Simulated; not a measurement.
# VK3O8C, a composed functional: a self-consistent calculation at fixed positions

Program: an electronic-structure code (development build), plane waves with its own PAW datasets. The cell is strained, with displaced atoms. It was generated, and needn't be a real material.

## Input

Lengths are in Å, energies in eV and positions fractional. Keys for the starting density, mixing and convergence are left out.

```yaml
crystal:
  lattice:
    - [4.55669548, 4.73901965, -0.01551959]
    - [4.62848394, -4.80851477, -0.06412136]
    - [3.1456993, -0.04807253, -4.77429305]
  atoms:
    - { symbol: V, position: [0.41859378, 0.42419656, 0.79430722] }
    - { symbol: K, position: [0.00909257, 0.00531424, 0.71808701] }
    - { symbol: K, position: [0.77097241, 0.3323503, 0.16099231] }
    - { symbol: K, position: [0.33299319, 0.7728951, 0.15884632] }
    - { symbol: O, position: [0.31634549, 0.32278843, 0.13514887] }
    - { symbol: O, position: [0.66644536, 0.66377635, 0.73954903] }
    - { symbol: O, position: [0.66069317, 0.66209724, 0.34148528] }
    - { symbol: O, position: [0.92142172, 0.93144361, 0.296104] }
    - { symbol: O, position: [0.43904929, 0.16491954, 0.69961196] }
    - { symbol: O, position: [0.15590253, 0.4405007, 0.71438952] }
    - { symbol: O, position: [0.6566875, 0.23778841, 0.74211322] }
    - { symbol: O, position: [0.237457, 0.64957684, 0.71556695] }
    - { symbol: C, position: [0.75234477, 0.75727525, 0.44682947] }
kpoints:
  mp_grid: { grid: [3, 3, 4], shift: [0.5, 0.0, 0.5] }
magnetization:
  spin_polarized: false
scf:
  occupations: { method: methfessel_paxton, width: 0.0348 }
  lower_state_search: "off"
hamiltonian:
  pseudopotentials: { kind: paw }
  xc: { exchange: r2scan, correlation: pbe }
basis:
  ecutwfc: 500
```

## Result

- Free energy: -12346.6387 eV per cell, -949.7414 eV per atom (its zero depends on the PAW datasets)
- Energy extrapolated to zero smearing: -12346.6387 eV per cell
- Valence electrons: 92
- k-points at the start of the run: 18
- Spin: not polarised

Electrons near each atom are the smooth valence density's integral over a sphere (radii in Å: V 1.40, K 1.40, O 0.95, C 1.06). The spheres may overlap, only waves up to 11 Å⁻¹ are summed, and the values aren't ionic charges.

| Atom | Electrons |
|---|---|
| V 1 | 13.71 |
| K 2 | 7.81 |
| K 3 | 7.85 |
| K 4 | 7.84 |
| O 5 | 5.73 |
| O 6 | 5.85 |
| O 7 | 5.97 |
| O 8 | 5.92 |
| O 9 | 5.54 |
| O 10 | 5.69 |
| O 11 | 5.53 |
| O 12 | 5.68 |
| C 13 | 5.49 |

Long-wave Fourier components of the smooth valence density, as its integral over the cell times exp(-iG·r), in electrons:

| h k l | d, Å | Re | Im |
|---|---|---|---|
| 0 1 0 | 5.979 | -13.4 | -2.25 |
| 1 0 0 | 5.938 | -12.8 | -2.15 |
| 0 1 1 | 4.931 | 5.98 | -17.6 |
| 1 0 1 | 4.857 | 6.51 | -15.6 |
| 1 -1 0 | 4.773 | 18.0 | 0.88 |
| 0 0 1 | 4.747 | 0.58 | 16.6 |
| 1 1 1 | 4.403 | -11.1 | 2.25 |
| 1 1 0 | 3.813 | 13.2 | 11.1 |
| 1 -1 -1 | 3.383 | -6.15 | -4.58 |
| 1 -1 1 | 3.349 | -5.71 | 4.70 |
| 0 2 1 | 3.265 | 8.62 | 22.1 |
| 2 0 1 | 3.209 | 8.39 | 20.6 |
| 1 0 -1 | 3.115 | -13.8 | 0.33 |
| 0 1 -1 | 3.107 | -13.7 | 0.27 |

This state isn't known to be the ground state.
